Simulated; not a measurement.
# Ta4Se8Ga, a composed functional: a self-consistent calculation at fixed positions

Program: an electronic-structure code (development build), plane waves with its own PAW datasets. The cell is a known structure type with other elements put in, then strained and with its atoms displaced. It was generated, and needn't be a real material.

## Input

Lengths are in Å, energies in eV and positions fractional. Keys for the starting density, mixing and convergence are left out.

```yaml
crystal:
  lattice:
    - [0.028442, 5.208281, 5.06772]
    - [5.405431, 0.037016, 5.059145]
    - [5.490568, 5.284842, -0.04812]
  atoms:
    - { symbol: Ta, position: [0.617579, 0.600764, 0.558405] }
    - { symbol: Ta, position: [0.225083, 0.625744, 0.612421] }
    - { symbol: Ta, position: [0.60413, 0.609717, 0.201877] }
    - { symbol: Ta, position: [0.579466, 0.192263, 0.602627] }
    - { symbol: Se, position: [0.847945, 0.863395, 0.881941] }
    - { symbol: Se, position: [0.38107, 0.840599, 0.906102] }
    - { symbol: Se, position: [0.887024, 0.884876, 0.392119] }
    - { symbol: Se, position: [0.840453, 0.463028, 0.862152] }
    - { symbol: Se, position: [0.371209, 0.368795, 0.378508] }
    - { symbol: Se, position: [0.909832, 0.366778, 0.331203] }
    - { symbol: Se, position: [0.388413, 0.370951, 0.886941] }
    - { symbol: Se, position: [0.34346, 0.935863, 0.348403] }
    - { symbol: Ga, position: [0.976949, 0.982155, 0.009697] }
kpoints:
  mp_grid: { grid: [3, 3, 3], shift: [0.5, 0.5, 0.5] }
magnetization:
  spin_polarized: false
scf:
  occupations: { method: fermi_dirac }
  lower_state_search: "off"
hamiltonian:
  pseudopotentials: { kind: paw }
  xc:
    exchange: { pbe: { weight: 1.0, kappa: 0.479, mu: 0.2105 } }
    correlation: pbesol
basis:
  ecutwfc: 420
```

## Result

- Free energy: -87174.6691 eV per cell, -6705.7438 eV per atom (its zero depends on the PAW datasets)
- Energy extrapolated to zero smearing: -87174.5789 eV per cell
- Valence electrons: 193
- k-points at the start of the run: 14
- Spin: not polarised

Electrons near each atom are the smooth valence density's integral over a sphere (radii in Å: Ta 1.40, Se 1.40, Ga 1.40). The spheres may overlap, only waves up to 11 Å⁻¹ are summed, and the values aren't ionic charges.

| Atom | Electrons |
|---|---|
| Ta 1 | 11.40 |
| Ta 2 | 11.51 |
| Ta 3 | 11.52 |
| Ta 4 | 11.30 |
| Se 5 | 15.20 |
| Se 6 | 15.06 |
| Se 7 | 15.04 |
| Se 8 | 14.99 |
| Se 9 | 15.37 |
| Se 10 | 15.28 |
| Se 11 | 15.37 |
| Se 12 | 15.29 |
| Ga 13 | 12.09 |

Long-wave Fourier components of the smooth valence density, as its integral over the cell times exp(-iG·r), in electrons:

| h k l | d, Å | Re | Im |
|---|---|---|---|
| 0 0 1 | 6.135 | -6.27 | 1.13 |
| 1 1 1 | 6.059 | -20.8 | -8.74 |
| 1 0 0 | 6.019 | -13.1 | 9.43 |
| 0 1 0 | 6.008 | -11.4 | 15.2 |
| 0 1 1 | 5.433 | 6.63 | 2.23 |
| 1 0 1 | 5.227 | 10.9 | -0.03 |
| 1 1 0 | 5.087 | 14.0 | 1.90 |
| 1 1 2 | 3.807 | 14.9 | 3.58 |
| 1 0 -1 | 3.733 | 13.8 | 9.70 |
| 1 -1 0 | 3.727 | 19.6 | -10.2 |
| 1 2 1 | 3.694 | 15.4 | 3.73 |
| 0 1 -1 | 3.659 | 14.8 | 14.9 |
| 2 1 1 | 3.632 | 15.5 | -0.92 |
| 0 1 2 | 3.276 | 16.5 | 14.1 |

This state isn't known to be the ground state.
